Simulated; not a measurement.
# Br6SnK2, r2SCAN: a self-consistent calculation at fixed positions

Program: an electronic-structure code (development build), plane waves with its own PAW datasets. The cell is a known structure type with other elements put in, then strained and with its atoms displaced. It was generated, and needn't be a real material.

## Input

Lengths are in Å, energies in eV and positions fractional. Keys for the starting density, mixing and convergence are left out.

```yaml
crystal:
  lattice:
    - [-0.057661, 5.196578, 5.296548]
    - [5.414248, -0.052978, 5.291865]
    - [5.327021, 5.104669, 0.034248]
  atoms:
    - { symbol: Br, position: [0.728587, 0.240121, 0.264736] }
    - { symbol: Br, position: [0.224747, 0.722059, 0.25376] }
    - { symbol: Br, position: [0.301514, 0.736082, 0.72894] }
    - { symbol: Br, position: [0.765212, 0.233982, 0.768485] }
    - { symbol: Br, position: [0.271397, 0.275587, 0.710206] }
    - { symbol: Br, position: [0.709477, 0.779047, 0.252286] }
    - { symbol: Sn, position: [0.508417, 0.501514, 0.501629] }
    - { symbol: K, position: [0.264243, 0.234523, 0.243826] }
    - { symbol: K, position: [0.769716, 0.751718, 0.727664] }
kpoints:
  mp_grid: { grid: [3, 3, 3], shift: [0.5, 0.0, 0.0] }
magnetization:
  spin_polarized: false
scf:
  occupations: { method: fermi_dirac, width: 0.0181 }
  lower_state_search: "off"
hamiltonian:
  pseudopotentials: { kind: paw }
  xc: r2scan
basis:
  ecutwfc: 500
```

## Result

- Free energy: -25892.2184 eV per cell, -2876.9132 eV per atom (its zero depends on the PAW datasets)
- Energy extrapolated to zero smearing: -25892.2184 eV per cell
- Valence electrons: 74
- k-points at the start of the run: 14
- Spin: not polarised

Electrons near each atom are the smooth valence density's integral over a sphere (radii in Å: Br 1.40, Sn 1.40, K 1.40). The spheres may overlap, only waves up to 11 Å⁻¹ are summed, and the values aren't ionic charges.

| Atom | Electrons |
|---|---|
| Br 1 | 6.09 |
| Br 2 | 6.09 |
| Br 3 | 6.15 |
| Br 4 | 6.08 |
| Br 5 | 6.17 |
| Br 6 | 6.12 |
| Sn 7 | 12.20 |
| K 8 | 7.78 |
| K 9 | 7.78 |

Long-wave Fourier components of the smooth valence density, as its integral over the cell times exp(-iG·r), in electrons:

| h k l | d, Å | Re | Im |
|---|---|---|---|
| 1 0 0 | 6.159 | -14.9 | 0.72 |
| 0 1 0 | 6.150 | -11.4 | 0.05 |
| 1 1 1 | 6.070 | -9.03 | 0.98 |
| 0 0 1 | 6.017 | -14.7 | -0.24 |
| 0 1 1 | 5.398 | 7.88 | -2.97 |
| 1 1 0 | 5.277 | 7.51 | 2.95 |
| 1 0 1 | 5.176 | 7.30 | 0.99 |
| 1 -1 0 | 3.788 | 13.1 | 1.78 |
| 1 2 1 | 3.784 | 12.8 | 2.61 |
| 1 0 -1 | 3.763 | 13.9 | -0.63 |
| 2 1 1 | 3.709 | 13.3 | -4.36 |
| 1 1 2 | 3.686 | 13.1 | 1.12 |
| 0 1 -1 | 3.681 | 13.5 | 0.48 |
| 0 2 1 | 3.263 | -8.08 | -0.03 |

This state isn't known to be the ground state.
